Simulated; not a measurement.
# SnAuY, a composed functional: a self-consistent calculation at fixed positions

Program: an electronic-structure code (development build), plane waves with its own PAW datasets. The cell is a known structure type with other elements put in, at an estimated volume. It was generated, and needn't be a real material.

## Input

Lengths are in Å, energies in eV and positions fractional. Keys for the starting density, mixing and convergence are left out.

```yaml
crystal:
  lattice:
    - [0.0, 3.337961, 3.337961]
    - [3.337961, 0.0, 3.337961]
    - [3.337961, 3.337961, 0.0]
  atoms:
    - { symbol: Sn, position: [0.0, 0.0, 0.0] }
    - { symbol: Au, position: [0.75, 0.75, 0.75] }
    - { symbol: "Y", position: [0.5, 0.5, 0.5] }
kpoints:
  mp_grid: { grid: [5, 5, 5], shift: [0.0, 0.0, 0.0] }
magnetization:
  spin_polarized: false
scf:
  occupations: { method: fermi_dirac }
  lower_state_search: "off"
hamiltonian:
  pseudopotentials: { kind: paw }
  xc: { exchange: r2scan, correlation: pbesol }
basis:
  ecutwfc: 500
```

## Result

- Free energy: -23094.5514 eV per cell, -7698.1838 eV per atom (its zero depends on the PAW datasets)
- Energy extrapolated to zero smearing: -23094.5465 eV per cell
- Valence electrons: 44
- k-points at the start of the run: 10
- Spin: not polarised

Electrons near each atom are the smooth valence density's integral over a sphere (radii in Å: Sn 1.40, Au 1.40, Y 1.40). The spheres may overlap, only waves up to 11 Å⁻¹ are summed, and the values aren't ionic charges.

| Atom | Electrons |
|---|---|
| Sn 1 | 12.32 |
| Au 2 | 18.06 |
| Y 3 | 8.87 |

Long-wave Fourier components of the smooth valence density, as the integral over the cell of the density times exp(-iG·r), in electrons:

| h k l | d, Å | Re | Im |
|---|---|---|---|
| 0 0 1 | 3.854 | 3.19 | 14.1 |
| 0 1 0 | 3.854 | 3.19 | 14.1 |
| 1 0 0 | 3.854 | 3.19 | 14.1 |
| 1 1 1 | 3.854 | 3.19 | -14.1 |
| 0 1 1 | 3.338 | 1.96 | 0.00 |
| 1 0 1 | 3.338 | 1.96 | 0.00 |
| 1 1 0 | 3.338 | 1.96 | 0.00 |
| 0 1 -1 | 2.360 | 19.1 | 0.00 |
| 1 0 -1 | 2.360 | 19.1 | 0.00 |
| 1 1 2 | 2.360 | 19.1 | 0.00 |
| 1 -1 0 | 2.360 | 19.1 | 0.00 |
| 1 2 1 | 2.360 | 19.1 | 0.00 |
| 2 1 1 | 2.360 | 19.1 | 0.00 |
| 0 1 2 | 2.013 | 2.35 | -6.99 |

This state isn't known to be the ground state.
